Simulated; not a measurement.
# GdS2Tb, PBE +U: a self-consistent calculation at fixed positions

Program: an electronic-structure code (development build), plane waves with its own PAW datasets. The cell is a known structure type with other elements put in, at an estimated volume. It was generated, and needn't be a real material.

## Input

Lengths are in Å, energies in eV and positions fractional. Keys for the starting density, mixing and convergence are left out.

```yaml
crystal:
  lattice:
    - [1.92681372, 3.33733552, 0.0]
    - [-1.92681372, 3.33733552, 0.0]
    - [-1.92681372, 1.11244188, 7.15718076]
  atoms:
    - { symbol: Gd, position: [0.5, 0.0, 0.5], spin: 7.0 }
    - { symbol: S, position: [0.232, 0.536, 0.696] }
    - { symbol: S, position: [0.768, 0.464, 0.304] }
    - { symbol: Tb, position: [0.0, 0.0, 0.0], spin: -6.0 }
kpoints:
  mp_grid: { grid: [6, 6, 3], shift: [0.0, 0.0, 0.0] }
magnetization:
  spin_polarized: true
scf:
  occupations: { method: fermi_dirac }
hamiltonian:
  pseudopotentials: { kind: paw }
  xc: pbe
  hubbard:
    projectors: all-electron-ortho-atomic
    sites:
      - { species: Gd, l: f, u_eff: 5.12 }
      - { species: Tb, l: f, u_eff: 5.26 }
basis:
  ecutwfc: 420
```

## Result

- Free energy: -21086.3716 eV per cell, -5271.5929 eV per atom (its zero depends on the PAW datasets)
- Energy extrapolated to zero smearing: -21086.3488 eV per cell
- Valence electrons: 49
- k-points at the start of the run: 34
- Spin: collinear
- Total spin moment of the cell: about 0.8 μB

Electrons near each atom are the smooth valence density's integral over a sphere (radii in Å: Gd 1.40, S 1.32, Tb 1.40). The spheres may overlap, only waves up to 11 Å⁻¹ are summed, and the values aren't ionic charges. The spin moments are the program's own, from other spheres that don't overlap.

| Atom | Electrons | Spin moment, μB |
|---|---|---|
| Gd 1 | 15.93 | 6.97 |
| S 2 | 5.50 | -0.01 |
| S 3 | 5.50 | -0.01 |
| Tb 4 | 16.59 | -6.15 |

Long-wave Fourier components of the smooth valence density, as its integral over the cell times exp(-iG·r), in electrons:

| h k l | d, Å | Re | Im |
|---|---|---|---|
| 0 0 1 | 7.157 | -2.48 | 0.00 |
| 0 0 2 | 3.579 | 19.6 | 0.00 |
| 0 1 1 | 3.298 | 1.66 | 0.00 |
| 1 1 0 | 3.298 | 1.66 | 0.00 |
| 1 0 0 | 3.298 | 1.66 | 0.00 |
| 0 1 0 | 3.187 | 17.1 | 0.00 |
| 1 1 1 | 3.187 | 17.1 | 0.00 |
| 1 0 -1 | 3.187 | 17.1 | 0.00 |
| 0 1 2 | 2.834 | 25.1 | 0.00 |
| 1 1 -1 | 2.834 | 25.1 | 0.00 |
| 1 0 1 | 2.834 | 25.1 | 0.00 |
| 0 1 -1 | 2.635 | 3.32 | 0.00 |
| 1 1 2 | 2.635 | 3.32 | 0.00 |
| 1 0 -2 | 2.635 | 3.32 | 0.00 |

This state isn't known to be the ground state. An open f shell has many self-consistent states, and a run often ends in a higher one.
